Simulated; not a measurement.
# KCl3Co, PBE: a self-consistent calculation at fixed positions

Program: an electronic-structure code (development build), plane waves with its own PAW datasets. The cell is a slab in vacuum. It was generated, and needn't be a real material.

## Input

Lengths are in Å, energies in eV and positions fractional. Keys for the starting density, mixing and convergence are left out.

```yaml
crystal:
  lattice:
    - [4.587049, 0.0, 0.0]
    - [0.056035, -6.454598, 0.0]
    - [0.0, 0.0, 15.160557]
  atoms:
    - { symbol: K, position: [0.998703, 0.130898, 0.046813] }
    - { symbol: Cl, position: [0.005952, 0.615906, 0.046586] }
    - { symbol: Cl, position: [0.509878, 0.398334, 0.160442] }
    - { symbol: Cl, position: [0.490723, 0.883057, 0.157626] }
    - { symbol: Co, position: [0.4884, 0.638971, 0.045582] }
kpoints:
  mp_grid: { grid: [4, 3, 1], shift: [0.5, 0.0, 0.0] }
magnetization:
  spin_polarized: false
scf:
  occupations: { method: fermi_dirac }
  lower_state_search: "off"
hamiltonian:
  pseudopotentials: { kind: paw }
  xc: pbe
basis:
  ecutwfc: 420
```

## Result

- Free energy: -9905.2995 eV per cell, -1981.0599 eV per atom (its zero depends on the PAW datasets)
- Energy extrapolated to zero smearing: -9905.1906 eV per cell
- Valence electrons: 47
- k-points at the start of the run: 6
- Spin: not polarised

Electrons near each atom are the smooth valence density's integral over a sphere (radii in Å: K 1.40, Cl 1.28, Co 1.39). The spheres may overlap, only waves up to 11 Å⁻¹ are summed, and the values aren't ionic charges.

| Atom | Electrons |
|---|---|
| K 1 | 7.80 |
| Cl 2 | 6.27 |
| Cl 3 | 6.14 |
| Cl 4 | 6.14 |
| Co 5 | 16.44 |

Long-wave Fourier components of the smooth valence density, as its integral over the cell times exp(-iG·r), in electrons:

| h k l | d, Å | Re | Im |
|---|---|---|---|
| 0 0 1 | 15.161 | 38.2 | -20.9 |
| 0 0 2 | 7.580 | 19.9 | -28.2 |
| 0 1 0 | 6.455 | -9.92 | 11.0 |
| 0 1 1 | 5.939 | -5.90 | 13.3 |
| 0 1 -1 | 5.939 | -12.4 | 7.35 |
| 0 0 3 | 5.053 | 6.72 | -22.7 |
| 0 1 2 | 4.914 | -1.54 | 13.4 |
| 0 1 -2 | 4.914 | -13.0 | 3.37 |
| 1 0 0 | 4.587 | -13.1 | -1.19 |
| 1 0 1 | 4.390 | -8.46 | 8.16 |
| 1 0 -1 | 4.390 | -7.82 | -10.4 |
| 0 1 3 | 3.979 | 1.98 | 11.9 |
| 0 1 -3 | 3.979 | -12.3 | -0.16 |
| 1 0 2 | 3.924 | 0.62 | 9.21 |

This state isn't known to be the ground state.
